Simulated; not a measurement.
# Mn2As2, LDA +U: a self-consistent calculation at fixed positions

Program: an electronic-structure code (development build), plane waves with its own PAW datasets. The cell is a known structure type with other elements put in, at an estimated volume. It was generated, and needn't be a real material.

## Input

Lengths are in Å, energies in eV and positions fractional. Keys for the starting density, mixing and convergence are left out.

```yaml
crystal:
  lattice:
    - [5.25185578, 2.62592789, 2.62592789]
    - [2.62592789, 5.25185578, 2.62592789]
    - [2.62592789, 2.62592789, 5.25185578]
  atoms:
    - { symbol: Mn, position: [0.0, 0.0, 0.0], spin: 4.0 }
    - { symbol: Mn, position: [0.5, 0.5, 0.5], spin: 4.0 }
    - { symbol: As, position: [0.25, 0.25, 0.25] }
    - { symbol: As, position: [0.75, 0.75, 0.75] }
kpoints:
  mp_grid: { grid: [6, 6, 6], shift: [0.0, 0.0, 0.0] }
magnetization:
  spin_polarized: true
scf:
  occupations: { method: fermi_dirac }
hamiltonian:
  pseudopotentials: { kind: paw }
  xc: lda
  hubbard:
    projectors: all-electron-ortho-atomic
    sites: [{ species: Mn, l: d, u_eff: 2.51 }]
basis:
  ecutwfc: 420
```

## Result

- Free energy: -17226.9384 eV per cell, -4306.7346 eV per atom (its zero depends on the PAW datasets)
- Energy extrapolated to zero smearing: -17226.9206 eV per cell
- Valence electrons: 60
- k-points at the start of the run: 32
- Spin: collinear
- Total spin moment of the cell: about 8.0 μB

Electrons near each atom are the smooth valence density's integral over a sphere (radii in Å: Mn 1.40, As 1.40). The spheres may overlap, only waves up to 11 Å⁻¹ are summed, and the values aren't ionic charges. The spin moments are the program's own, from other spheres that don't overlap.

| Atom | Electrons | Spin moment, μB |
|---|---|---|
| Mn 1 | 14.17 | 4.00 |
| Mn 2 | 14.17 | 4.00 |
| As 3 | 14.21 | -0.17 |
| As 4 | 14.21 | -0.17 |

Long-wave Fourier components of the smooth valence density, as its integral over the cell times exp(-iG·r), in electrons:

| h k l | d, Å | Re | Im |
|---|---|---|---|
| 0 1 1 | 3.032 | 0.46 | 0.00 |
| 1 0 1 | 3.032 | 0.46 | 0.00 |
| 1 1 0 | 3.032 | 0.46 | 0.00 |
| 2 2 2 | 3.032 | 0.48 | 0.00 |
| 1 1 2 | 2.626 | 37.2 | 0.00 |
| 1 2 1 | 2.626 | 37.2 | 0.00 |
| 2 1 1 | 2.626 | 37.2 | 0.00 |
| 0 1 -1 | 1.857 | 27.1 | 0.00 |
| 1 0 -1 | 1.857 | 27.1 | 0.00 |
| 1 -1 0 | 1.857 | 27.1 | 0.00 |
| 2 3 3 | 1.857 | 27.1 | 0.00 |
| 3 2 3 | 1.857 | 27.1 | 0.00 |
| 3 3 2 | 1.857 | 27.1 | 0.00 |
| 0 0 2 | 1.583 | 0.52 | 0.00 |

This state isn't known to be the ground state.
